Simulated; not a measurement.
# Te10Zr2, a composed functional: a self-consistent calculation at fixed positions

Program: an electronic-structure code (development build), plane waves with its own PAW datasets. The cell is a known structure type with other elements put in, at an estimated volume. It was generated, and needn't be a real material.

## Input

Lengths are in Å, energies in eV and positions fractional. Keys for the starting density, mixing and convergence are left out.

```yaml
crystal:
  lattice:
    - [4.006148, 0.0, 0.0]
    - [2.003074, -7.304066, 0.0]
    - [0.0, 0.0, -13.840025]
  atoms:
    - { symbol: Te, position: [0.6635, 0.673, 0.75] }
    - { symbol: Te, position: [0.3365, 0.327, 0.25] }
    - { symbol: Te, position: [0.2099, 0.5802, 0.5647] }
    - { symbol: Te, position: [0.7901, 0.4198, 0.0647] }
    - { symbol: Te, position: [0.7901, 0.4198, 0.4353] }
    - { symbol: Te, position: [0.2099, 0.5802, 0.9353] }
    - { symbol: Zr, position: [0.3143, 0.3714, 0.75] }
    - { symbol: Zr, position: [0.6857, 0.6286, 0.25] }
    - { symbol: Te, position: [0.9299, 0.1402, 0.8506] }
    - { symbol: Te, position: [0.0701, 0.8598, 0.3506] }
    - { symbol: Te, position: [0.0701, 0.8598, 0.1494] }
    - { symbol: Te, position: [0.9299, 0.1402, 0.6494] }
kpoints:
  mp_grid: { grid: [5, 3, 2], shift: [0.5, 0.5, 0.5] }
magnetization:
  spin_polarized: false
scf:
  occupations: { method: fermi_dirac }
  lower_state_search: "off"
hamiltonian:
  pseudopotentials: { kind: paw }
  xc: { exchange: r2scan, correlation: pbe }
basis:
  ecutwfc: 500
```

## Result

- Free energy: -78340.0663 eV per cell, -6528.3389 eV per atom (its zero depends on the PAW datasets)
- Energy extrapolated to zero smearing: -78340.0628 eV per cell
- Valence electrons: 184
- k-points at the start of the run: 8
- Spin: not polarised

Electrons near each atom are the smooth valence density's integral over a sphere (radii in Å: Te 1.40, Zr 1.40). The spheres may overlap, only waves up to 11 Å⁻¹ are summed, and the values aren't ionic charges.

| Atom | Electrons |
|---|---|
| Te 1 | 14.12 |
| Te 2 | 14.12 |
| Te 3 | 14.03 |
| Te 4 | 14.03 |
| Te 5 | 14.03 |
| Te 6 | 14.03 |
| Zr 7 | 9.92 |
| Zr 8 | 9.92 |
| Te 9 | 14.11 |
| Te 10 | 14.11 |
| Te 11 | 14.11 |
| Te 12 | 14.11 |

Long-wave Fourier components of the smooth valence density, as its integral over the cell times exp(-iG·r), in electrons:

| h k l | d, Å | Re | Im |
|---|---|---|---|
| 0 1 0 | 7.304 | -41.3 | 0.00 |
| 0 0 2 | 6.920 | -27.1 | 0.00 |
| 0 1 1 | 6.460 | 13.8 | 0.00 |
| 0 1 -1 | 6.460 | -13.8 | 0.00 |
| 0 1 2 | 5.024 | -16.4 | 0.00 |
| 0 1 -2 | 5.024 | -16.4 | 0.00 |
| 0 1 3 | 3.901 | -0.06 | 0.00 |
| 0 1 -3 | 3.901 | 0.06 | 0.00 |
| 1 0 0 | 3.864 | 34.4 | 0.00 |
| 1 1 0 | 3.864 | 34.4 | 0.00 |
| 1 0 1 | 3.721 | -3.90 | 0.00 |
| 1 0 -1 | 3.721 | 3.90 | 0.00 |
| 1 1 1 | 3.721 | 3.90 | 0.00 |
| 1 1 -1 | 3.721 | -3.90 | 0.00 |

This state isn't known to be the ground state.
